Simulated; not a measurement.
# Pd11RhLa4, PBE +U: a self-consistent calculation at fixed positions

Program: an electronic-structure code (development build), plane waves with its own PAW datasets. The cell is a crystal's, with a point defect. It was generated, and needn't be a real material.

## Input

Lengths are in Å, energies in eV and positions fractional. Keys for the starting density, mixing and convergence are left out.

```yaml
crystal:
  lattice:
    - [8.281895, 4.127047, -0.042064]
    - [0.024881, 8.204332, 0.044112]
    - [-0.03206, 0.022056, 4.139471]
  atoms:
    - { symbol: Pd, position: [0.002787, 0.254172, 0.485697], spin: 1.0 }
    - { symbol: Pd, position: [0.001907, 0.756558, 0.492887], spin: 1.0 }
    - { symbol: Pd, position: [0.496762, 0.990218, 0.502451], spin: 1.0 }
    - { symbol: Pd, position: [0.511984, 0.502071, 0.49534], spin: 1.0 }
    - { symbol: Pd, position: [0.242267, 0.372862, 0.51145], spin: 1.0 }
    - { symbol: Pd, position: [0.244197, 0.877553, 0.522475], spin: 1.0 }
    - { symbol: Pd, position: [0.751757, 0.110548, 0.518649], spin: 1.0 }
    - { symbol: Rh, position: [0.767311, 0.62556, 0.498396], spin: 1.0 }
    - { symbol: Pd, position: [0.266104, 0.104135, 0.006005], spin: 1.0 }
    - { symbol: Pd, position: [0.254809, 0.634678, 0.003287], spin: 1.0 }
    - { symbol: Pd, position: [0.750593, 0.379655, 0.015878], spin: 1.0 }
    - { symbol: Pd, position: [0.754743, 0.871585, 0.004282], spin: 1.0 }
    - { symbol: La, position: [0.000177, 0.995083, 0.974132] }
    - { symbol: La, position: [0.997821, 0.495059, 0.993753] }
    - { symbol: La, position: [0.49825, 0.253703, 0.000411] }
    - { symbol: La, position: [0.504488, 0.732977, 0.990432] }
kpoints:
  mp_grid: { grid: [2, 3, 4], shift: [0.5, 0.5, 0.5] }
magnetization:
  spin_polarized: true
scf:
  occupations: { method: fermi_dirac }
hamiltonian:
  pseudopotentials: { kind: paw }
  xc: pbe
  hubbard:
    sites:
      - { species: Pd, l: d, u_eff: 1.67 }
      - { species: Rh, l: d, u_eff: 0.58 }
    projectors: all-electron-ortho-atomic
basis:
  ecutwfc: 420
```

## Result

- Free energy: -108109.5549 eV per cell, -6756.8472 eV per atom (its zero depends on the PAW datasets)
- Energy extrapolated to zero smearing: -108109.4419 eV per cell
- Valence electrons: 259
- k-points at the start of the run: 12
- Spin: collinear, with every site's spin moment under 0.01 μB

Electrons near each atom are the smooth valence density's integral over a sphere (radii in Å: Pd 1.40, Rh 1.40, La 1.40). The spheres may overlap, only waves up to 11 Å⁻¹ are summed, and the values aren't ionic charges.

| Atom | Electrons |
|---|---|
| Pd 1 | 17.42 |
| Pd 2 | 17.45 |
| Pd 3 | 17.39 |
| Pd 4 | 17.43 |
| Pd 5 | 17.37 |
| Pd 6 | 17.45 |
| Pd 7 | 17.40 |
| Rh 8 | 16.32 |
| Pd 9 | 17.41 |
| Pd 10 | 17.42 |
| Pd 11 | 17.43 |
| Pd 12 | 17.43 |
| La 13 | 8.49 |
| La 14 | 8.51 |
| La 15 | 8.40 |
| La 16 | 8.52 |

Long-wave Fourier components of the smooth valence density, as its integral over the cell times exp(-iG·r), in electrons:

| h k l | d, Å | Re | Im |
|---|---|---|---|
| 1 0 0 | 8.269 | 1.77 | -0.24 |
| 1 1 0 | 7.367 | 0.11 | -2.33 |
| 0 1 0 | 7.331 | 2.72 | 4.26 |
| 2 1 0 | 4.589 | -5.14 | 1.82 |
| 1 -1 0 | 4.562 | -1.26 | -3.18 |
| 0 0 1 | 4.139 | -31.0 | 1.46 |
| 2 0 0 | 4.134 | -30.6 | 3.00 |
| 1 2 0 | 4.102 | -32.8 | 6.10 |
| 1 0 -1 | 3.724 | -6.34 | 1.46 |
| 2 2 0 | 3.684 | 3.19 | 1.02 |
| 1 0 1 | 3.678 | -1.67 | 0.12 |
| 0 2 0 | 3.666 | 4.57 | 4.54 |
| 0 1 1 | 3.630 | -2.54 | 5.12 |
| 1 1 1 | 3.613 | 0.84 | 0.09 |

This state isn't known to be the ground state.
